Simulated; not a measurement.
# B3N6LiEu4, a composed functional: a self-consistent calculation at fixed positions

Program: an electronic-structure code (development build), plane waves with its own PAW datasets. The cell is a known structure type with other elements put in, at an estimated volume. It was generated, and needn't be a real material.

## Input

Lengths are in Å, energies in eV and positions fractional. Keys for the starting density, mixing and convergence are left out.

```yaml
crystal:
  lattice:
    - [-3.730273, 3.730273, 3.730273]
    - [3.730273, -3.730273, 3.730273]
    - [3.730273, 3.730273, -3.730273]
  atoms:
    - { symbol: B, position: [0.0, 0.5, 0.5] }
    - { symbol: B, position: [0.5, 0.0, 0.5] }
    - { symbol: B, position: [0.5, 0.5, 0.0] }
    - { symbol: "N", position: [0.0, 0.3179, 0.3179] }
    - { symbol: "N", position: [0.3179, 0.0, 0.3179] }
    - { symbol: "N", position: [0.0, 0.6821, 0.6821] }
    - { symbol: "N", position: [0.6821, 0.0, 0.6821] }
    - { symbol: "N", position: [0.3179, 0.3179, 0.0] }
    - { symbol: "N", position: [0.6821, 0.6821, 0.0] }
    - { symbol: Li, position: [0.0, 0.0, 0.0] }
    - { symbol: Eu, position: [0.5, 0.5, 0.5] }
    - { symbol: Eu, position: [0.5, 0.0, 0.0] }
    - { symbol: Eu, position: [0.0, 0.0, 0.5] }
    - { symbol: Eu, position: [0.0, 0.5, 0.0] }
kpoints:
  mp_grid: { grid: [4, 4, 4], shift: [0.5, 0.5, 0.5] }
magnetization:
  spin_polarized: false
scf:
  occupations: { method: fermi_dirac }
  lower_state_search: "off"
hamiltonian:
  pseudopotentials: { kind: paw }
  xc: { exchange: { slater: 0.34, rpw86: 0.66 }, correlation: lyp }
basis:
  ecutwfc: 420
```

## Result

- Free energy: -37776.9558 eV per cell, -2698.3540 eV per atom (its zero depends on the PAW datasets)
- Energy extrapolated to zero smearing: -37775.5982 eV per cell
- Valence electrons: 110
- k-points at the start of the run: 6
- Spin: not polarised

Electrons near each atom are the smooth valence density's integral over a sphere (radii in Å: B 1.15, N 1.02, Li 1.40, Eu 1.40). The spheres may overlap, only waves up to 11 Å⁻¹ are summed, and the values aren't ionic charges.

| Atom | Electrons |
|---|---|
| B 1 | 4.29 |
| B 2 | 4.29 |
| B 3 | 4.29 |
| N 4 | 5.05 |
| N 5 | 5.05 |
| N 6 | 5.05 |
| N 7 | 5.05 |
| N 8 | 5.05 |
| N 9 | 5.05 |
| Li 10 | 2.78 |
| Eu 11 | 14.75 |
| Eu 12 | 14.75 |
| Eu 13 | 14.75 |
| Eu 14 | 14.75 |

Long-wave Fourier components of the smooth valence density, as its integral over the cell times exp(-iG·r), in electrons:

| h k l | d, Å | Re | Im |
|---|---|---|---|
| 0 0 1 | 5.275 | 1.83 | 0.00 |
| 0 1 0 | 5.275 | 1.83 | 0.00 |
| 0 1 -1 | 5.275 | 1.83 | 0.00 |
| 1 0 0 | 5.275 | 1.83 | 0.00 |
| 1 0 -1 | 5.275 | 1.83 | 0.00 |
| 1 -1 0 | 5.275 | 1.83 | 0.00 |
| 1 1 -1 | 3.730 | -27.7 | 0.00 |
| 1 -1 1 | 3.730 | -27.7 | 0.00 |
| 1 -1 -1 | 3.730 | -27.7 | 0.00 |
| 0 1 1 | 3.046 | -10.1 | 0.00 |
| 0 1 -2 | 3.046 | -10.1 | 0.00 |
| 0 2 -1 | 3.046 | -10.1 | 0.00 |
| 1 0 1 | 3.046 | -10.1 | 0.00 |
| 1 0 -2 | 3.046 | -10.1 | 0.00 |

A later search on this cell and these settings reached a state 1.1 meV per atom lower, so the state above isn't the ground state.
